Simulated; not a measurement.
# Au6Sn2, r2SCAN: a self-consistent calculation at fixed positions

Program: an electronic-structure code (development build), plane waves with its own PAW datasets. The cell is a known structure type with other elements put in, then strained and with its atoms displaced. It was generated, and needn't be a real material.

## Input

Lengths are in Å, energies in eV and positions fractional. Keys for the starting density, mixing and convergence are left out.

```yaml
crystal:
  lattice:
    - [5.866608, 0.305903, 0.11657]
    - [0.24502, 4.679407, 0.044604]
    - [0.101262, 0.048374, 5.424294]
  atoms:
    - { symbol: Au, position: [0.003983, 0.324591, 0.712908] }
    - { symbol: Au, position: [0.50348, 0.163482, 0.703561] }
    - { symbol: Au, position: [0.502658, 0.760311, 0.304168] }
    - { symbol: Au, position: [0.027171, 0.711247, 0.345878] }
    - { symbol: Au, position: [0.252334, 0.760831, 0.822695] }
    - { symbol: Au, position: [0.773718, 0.226091, 0.152073] }
    - { symbol: Sn, position: [0.227863, 0.263273, 0.164138] }
    - { symbol: Sn, position: [0.77621, 0.764855, 0.799654] }
kpoints:
  mp_grid: { grid: [3, 4, 4], shift: [0.0, 0.0, 0.0] }
magnetization:
  spin_polarized: false
scf:
  occupations: { method: cold, width: 0.045 }
  lower_state_search: "off"
hamiltonian:
  pseudopotentials: { kind: paw }
  xc: r2scan
basis:
  ecutwfc: 500
```

## Result

- Free energy: -91056.0892 eV per cell, -11382.0111 eV per atom (its zero depends on the PAW datasets)
- Energy extrapolated to zero smearing: -91056.0892 eV per cell
- Valence electrons: 142
- k-points at the start of the run: 26
- Spin: not polarised

Electrons near each atom are the smooth valence density's integral over a sphere (radii in Å: Au 1.40, Sn 1.40). The spheres may overlap, only waves up to 11 Å⁻¹ are summed, and the values aren't ionic charges.

| Atom | Electrons |
|---|---|
| Au 1 | 18.13 |
| Au 2 | 18.05 |
| Au 3 | 17.85 |
| Au 4 | 18.02 |
| Au 5 | 18.00 |
| Au 6 | 17.91 |
| Sn 7 | 12.38 |
| Sn 8 | 12.58 |

Long-wave Fourier components of the smooth valence density, as its integral over the cell times exp(-iG·r), in electrons:

| h k l | d, Å | Re | Im |
|---|---|---|---|
| 1 0 0 | 5.840 | 5.50 | -2.81 |
| 0 0 1 | 5.421 | 2.92 | 4.98 |
| 0 1 0 | 4.660 | 1.75 | 3.54 |
| 1 0 1 | 4.048 | 4.81 | 1.64 |
| 1 0 -1 | 3.901 | -4.84 | 0.57 |
| 1 1 0 | 3.842 | -6.95 | 0.60 |
| 0 1 1 | 3.561 | 8.71 | -6.19 |
| 0 1 -1 | 3.507 | -3.93 | -12.6 |
| 1 -1 0 | 3.471 | -26.5 | 6.42 |
| 1 1 1 | 3.191 | 6.91 | -13.0 |
| 1 1 -1 | 3.081 | 12.0 | 5.86 |
| 1 -1 1 | 2.937 | 7.53 | -1.93 |
| 2 0 0 | 2.920 | 7.56 | -1.19 |
| 1 -1 -1 | 2.909 | -5.94 | 11.7 |

This state isn't known to be the ground state.
